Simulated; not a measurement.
# BaMg2CoO5, r2SCAN: a self-consistent calculation at fixed positions

Program: an electronic-structure code (development build), plane waves with its own PAW datasets. The cell is a known structure type with other elements put in, then strained and with its atoms displaced. It was generated, and needn't be a real material.

## Input

Lengths are in Å, energies in eV and positions fractional. Keys for the starting density, mixing and convergence are left out.

```yaml
crystal:
  lattice:
    - [0.072561, 5.375644, -0.17943]
    - [3.351904, 0.046563, -0.008763]
    - [1.725769, 2.888969, -5.421542]
  atoms:
    - { symbol: Ba, position: [0.981869, 0.987616, 0.015795] }
    - { symbol: Mg, position: [0.705465, 0.194328, 0.605597] }
    - { symbol: Mg, position: [0.23964, 0.792697, 0.424444] }
    - { symbol: Co, position: [0.488333, 0.496877, 0.018236] }
    - { symbol: O, position: [0.465363, 0.990771, 0.991974] }
    - { symbol: O, position: [0.125126, 0.369265, 0.271424] }
    - { symbol: O, position: [0.578801, 0.403115, 0.276737] }
    - { symbol: O, position: [0.88154, 0.651791, 0.716325] }
    - { symbol: O, position: [0.403236, 0.61994, 0.704449] }
kpoints:
  mp_grid: { grid: [4, 6, 4], shift: [0.5, 0.5, 0.5] }
magnetization:
  spin_polarized: false
scf:
  occupations: { method: fermi_dirac }
  lower_state_search: "off"
hamiltonian:
  pseudopotentials: { kind: paw }
  xc: r2scan
basis:
  ecutwfc: 500
```

## Result

- Free energy: -17797.0222 eV per cell, -1977.4469 eV per atom (its zero depends on the PAW datasets)
- Energy extrapolated to zero smearing: -17796.9491 eV per cell
- Valence electrons: 77
- k-points at the start of the run: 48
- Spin: not polarised

Electrons near each atom are the smooth valence density's integral over a sphere (radii in Å: Ba 1.40, Mg 1.40, Co 1.39, O 0.95). The spheres may overlap, only waves up to 11 Å⁻¹ are summed, and the values aren't ionic charges.

| Atom | Electrons |
|---|---|
| Ba 1 | 7.58 |
| Mg 2 | 9.42 |
| Mg 3 | 9.64 |
| Co 4 | 19.00 |
| O 5 | 6.00 |
| O 6 | 5.82 |
| O 7 | 5.71 |
| O 8 | 5.78 |
| O 9 | 5.66 |

Long-wave Fourier components of the smooth valence density, as its integral over the cell times exp(-iG·r), in electrons:

| h k l | d, Å | Re | Im |
|---|---|---|---|
| 0 0 1 | 5.319 | 8.42 | -0.90 |
| 1 0 1 | 4.924 | -22.2 | -0.57 |
| 1 0 0 | 4.667 | -16.8 | -2.54 |
| 0 1 1 | 3.200 | -10.8 | 1.61 |
| 0 1 0 | 3.193 | -13.1 | 1.47 |
| 1 0 2 | 3.053 | 0.06 | 0.62 |
| 1 1 1 | 2.877 | -2.95 | -3.09 |
| 1 0 -1 | 2.871 | -2.53 | -0.24 |
| 1 -1 0 | 2.808 | 0.91 | -1.31 |
| 2 0 1 | 2.683 | 13.8 | 4.45 |
| 0 0 2 | 2.659 | 8.24 | -5.37 |
| 1 1 2 | 2.573 | 20.3 | -3.70 |
| 1 -1 1 | 2.516 | 19.0 | -2.15 |
| 1 1 0 | 2.490 | 21.2 | 3.52 |

This state isn't known to be the ground state.
